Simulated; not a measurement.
# Fe2Ti2O6, r2SCAN: a self-consistent calculation at fixed positions

Program: an electronic-structure code (development build), plane waves with its own PAW datasets. The cell is a slab in vacuum. It was generated, and needn't be a real material.

## Input

Lengths are in Å, energies in eV and positions fractional. Keys for the starting density, mixing and convergence are left out.

```yaml
crystal:
  lattice:
    - [4.900969, 0.0, 0.0]
    - [-2.534359, -4.86465, 0.0]
    - [0.0, 0.0, 11.845976]
  atoms:
    - { symbol: Fe, position: [0.51445, 0.610494, 0.244545] }
    - { symbol: Fe, position: [0.860469, 0.288683, 0.082111] }
    - { symbol: Ti, position: [0.152127, 0.856421, 0.149936] }
    - { symbol: Ti, position: [0.818601, 0.19833, 0.316785] }
    - { symbol: O, position: [0.376766, 0.936227, 0.271831] }
    - { symbol: O, position: [0.898873, 0.018313, 0.191515] }
    - { symbol: O, position: [0.400578, 0.130916, 0.056012] }
    - { symbol: O, position: [0.318779, 0.59045, 0.104826] }
    - { symbol: O, position: [0.880619, 0.673413, 0.020284] }
    - { symbol: O, position: [0.835124, 0.488563, 0.21819] }
kpoints:
  mp_grid: { grid: [4, 4, 1], shift: [0.5, 0.0, 0.0] }
magnetization:
  spin_polarized: false
scf:
  occupations: { method: fermi_dirac, width: 0.102 }
  lower_state_search: "off"
hamiltonian:
  pseudopotentials: { kind: paw }
  xc: r2scan
basis:
  ecutwfc: 500
```

## Result

- Free energy: -17386.4266 eV per cell, -1738.6427 eV per atom (its zero depends on the PAW datasets)
- Energy extrapolated to zero smearing: -17386.2452 eV per cell
- Valence electrons: 92
- k-points at the start of the run: 8
- Spin: not polarised

Electrons near each atom are the smooth valence density's integral over a sphere (radii in Å: Fe 1.40, Ti 1.40, O 0.95). The spheres may overlap, only waves up to 11 Å⁻¹ are summed, and the values aren't ionic charges.

| Atom | Electrons |
|---|---|
| Fe 1 | 15.64 |
| Fe 2 | 15.55 |
| Ti 3 | 12.62 |
| Ti 4 | 11.09 |
| O 5 | 5.77 |
| O 6 | 5.76 |
| O 7 | 5.61 |
| O 8 | 5.59 |
| O 9 | 5.47 |
| O 10 | 5.75 |

Long-wave Fourier components of the smooth valence density, as its integral over the cell times exp(-iG·r), in electrons:

| h k l | d, Å | Re | Im |
|---|---|---|---|
| 0 0 1 | 11.846 | 35.0 | -66.4 |
| 0 0 2 | 5.923 | -20.6 | -30.3 |
| 0 1 0 | 4.865 | -3.51 | -0.88 |
| 0 1 1 | 4.500 | -1.24 | 1.32 |
| 0 1 -1 | 4.500 | -5.60 | -2.42 |
| 1 -1 0 | 4.407 | -14.0 | 2.85 |
| 1 0 0 | 4.346 | 4.34 | 11.4 |
| 1 -1 1 | 4.130 | -0.12 | 0.13 |
| 1 -1 -1 | 4.130 | -14.0 | -14.9 |
| 1 0 1 | 4.080 | 16.3 | 1.96 |
| 1 0 -1 | 4.080 | 1.28 | -0.21 |
| 0 0 3 | 3.949 | -1.05 | 0.41 |
| 0 1 2 | 3.759 | 2.67 | -7.16 |
| 0 1 -2 | 3.759 | -1.93 | -12.3 |

This state isn't known to be the ground state.
